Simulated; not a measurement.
# Y3Ru6Ge6, PBE: a self-consistent calculation at fixed positions

Program: an electronic-structure code (development build), plane waves with its own PAW datasets. The cell is a slab in vacuum. It was generated, and needn't be a real material.

## Input

Lengths are in Å, energies in eV and positions fractional. Keys for the starting density, mixing and convergence are left out.

```yaml
crystal:
  lattice:
    - [4.26657, 0.0, 0.0]
    - [2.090003, -5.388165, 0.0]
    - [0.0, 0.0, 27.5762029]
  atoms:
    - { symbol: "Y", position: [0.97914, 0.049053, 0.30823678] }
    - { symbol: "Y", position: [0.812436, 0.358161, 0.4473445] }
    - { symbol: "Y", position: [0.664698, 0.655416, 0.59004862] }
    - { symbol: Ru, position: [0.726907, 0.594143, 0.34112216] }
    - { symbol: Ru, position: [0.5581, 0.939399, 0.47784134] }
    - { symbol: Ru, position: [0.351793, 0.244658, 0.62707922] }
    - { symbol: Ru, position: [0.094163, 0.768874, 0.41179112] }
    - { symbol: Ru, position: [0.916419, 0.10758, 0.55515583] }
    - { symbol: Ru, position: [0.757563, 0.4257, 0.69176322] }
    - { symbol: Ge, position: [0.322438, 0.434278, 0.36064039] }
    - { symbol: Ge, position: [0.123409, 0.725821, 0.50474953] }
    - { symbol: Ge, position: [0.967683, 0.063912, 0.64588561] }
    - { symbol: Ge, position: [0.513888, 0.968967, 0.39674026] }
    - { symbol: Ge, position: [0.357341, 0.302278, 0.54163109] }
    - { symbol: Ge, position: [0.22054, 0.610027, 0.67721926] }
kpoints:
  mp_grid: { grid: [5, 4, 1], shift: [0.0, 0.0, 0.0] }
magnetization:
  spin_polarized: false
scf:
  occupations: { method: gaussian, width: 0.0359 }
  lower_state_search: "off"
hamiltonian:
  pseudopotentials: { kind: paw }
  xc: pbe
efield:
  axis: 3
  dipole_correction: true
basis:
  ecutwfc: 420
```

## Result

- Free energy: -72589.8861 eV per cell, -4839.3257 eV per atom (its zero depends on the PAW datasets)
- Energy extrapolated to zero smearing: -72589.8821 eV per cell
- Valence electrons: 213
- k-points at the start of the run: 11
- Spin: not polarised

Electrons near each atom are the smooth valence density's integral over a sphere (radii in Å: Y 1.40, Ru 1.40, Ge 1.40). The spheres may overlap, only waves up to 11 Å⁻¹ are summed, and the values aren't ionic charges.

| Atom | Electrons |
|---|---|
| Y 1 | 8.69 |
| Y 2 | 8.75 |
| Y 3 | 8.80 |
| Ru 4 | 15.22 |
| Ru 5 | 15.34 |
| Ru 6 | 15.42 |
| Ru 7 | 15.41 |
| Ru 8 | 15.37 |
| Ru 9 | 15.29 |
| Ge 10 | 13.49 |
| Ge 11 | 13.34 |
| Ge 12 | 13.52 |
| Ge 13 | 13.58 |
| Ge 14 | 13.55 |
| Ge 15 | 13.43 |

Long-wave Fourier components of the smooth valence density, as its integral over the cell times exp(-iG·r), in electrons:

| h k l | d, Å | Re | Im |
|---|---|---|---|
| 0 0 1 | 27.576 | -155 | 8.31 |
| 0 0 2 | 13.788 | 35.4 | -4.57 |
| 0 0 3 | 9.192 | 43.3 | -6.89 |
| 0 0 4 | 6.894 | -37.2 | 10.2 |
| 0 0 5 | 5.515 | -9.68 | 1.91 |
| 0 1 0 | 5.388 | -3.48 | -3.12 |
| 0 1 1 | 5.288 | 14.4 | -7.41 |
| 0 1 -1 | 5.288 | -28.4 | 7.70 |
| 0 1 2 | 5.019 | -6.69 | 6.48 |
| 0 1 -2 | 5.019 | 57.1 | 4.68 |
| 0 1 3 | 4.648 | 0.96 | 1.26 |
| 0 1 -3 | 4.648 | -55.7 | -18.3 |
| 0 0 6 | 4.596 | 32.8 | -18.3 |
| 0 1 4 | 4.245 | -8.44 | 3.34 |

This state isn't known to be the ground state.
